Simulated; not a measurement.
# Ti2As4, a composed functional: a self-consistent calculation at fixed positions

Program: an electronic-structure code (development build), plane waves with its own PAW datasets. The cell is a known structure type with other elements put in, at an estimated volume. It was generated, and needn't be a real material.

## Input

Lengths are in Å, energies in eV and positions fractional. Keys for the starting density, mixing and convergence are left out.

```yaml
crystal:
  lattice:
    - [0.0, 3.318312, 0.0]
    - [4.558657, -1.659156, 0.0]
    - [-0.754735, 1.659156, -6.76466]
  atoms:
    - { symbol: Ti, position: [0.8452, 0.3922, 0.7018] }
    - { symbol: Ti, position: [0.1548, 0.6078, 0.2982] }
    - { symbol: As, position: [0.1665, 0.2568, 0.9688] }
    - { symbol: As, position: [0.8785, 0.7432, 0.0312] }
    - { symbol: As, position: [0.5933, 0.8021, 0.6067] }
    - { symbol: As, position: [0.3979, 0.1979, 0.3933] }
kpoints:
  mp_grid: { grid: [6, 4, 3], shift: [0.5, 0.5, 0.0] }
magnetization:
  spin_polarized: false
scf:
  occupations: { method: gaussian, width: 0.1904 }
  lower_state_search: "off"
hamiltonian:
  pseudopotentials: { kind: paw }
  xc: { exchange: { rpw86: 0.16, rpbe: 0.84 }, correlation: lda }
basis:
  ecutwfc: 420
```

## Result

- Free energy: -24673.3684 eV per cell, -4112.2281 eV per atom (its zero depends on the PAW datasets)
- Energy extrapolated to zero smearing: -24673.3293 eV per cell
- Valence electrons: 84
- k-points at the start of the run: 36
- Spin: not polarised

Electrons near each atom are the smooth valence density's integral over a sphere (radii in Å: Ti 1.40, As 1.40). The spheres may overlap, only waves up to 11 Å⁻¹ are summed, and the values aren't ionic charges.

| Atom | Electrons |
|---|---|
| Ti 1 | 11.13 |
| Ti 2 | 11.13 |
| As 3 | 14.28 |
| As 4 | 14.28 |
| As 5 | 14.20 |
| As 6 | 14.20 |

Long-wave Fourier components of the smooth valence density, as its integral over the cell times exp(-iG·r), in electrons:

| h k l | d, Å | Re | Im |
|---|---|---|---|
| 0 0 1 | 6.765 | -1.01 | 0.00 |
| 0 1 0 | 4.530 | -7.80 | 0.00 |
| 0 1 -1 | 3.974 | -4.13 | 0.00 |
| 0 1 1 | 3.585 | -1.58 | 0.00 |
| 0 0 2 | 3.382 | 11.7 | 0.00 |
| 1 0 0 | 3.062 | 4.16 | -2.24 |
| 1 -1 1 | 3.062 | 4.16 | -2.24 |
| 1 0 1 | 3.011 | 6.81 | -2.01 |
| 1 -1 0 | 3.011 | 6.80 | -2.01 |
| 0 1 -2 | 2.867 | -10.8 | 0.00 |
| 1 0 -1 | 2.611 | 34.5 | -0.64 |
| 1 -1 2 | 2.611 | 34.5 | -0.64 |
| 0 1 2 | 2.577 | 27.8 | 0.00 |
| 1 0 2 | 2.519 | 22.0 | -2.01 |

This state isn't known to be the ground state.
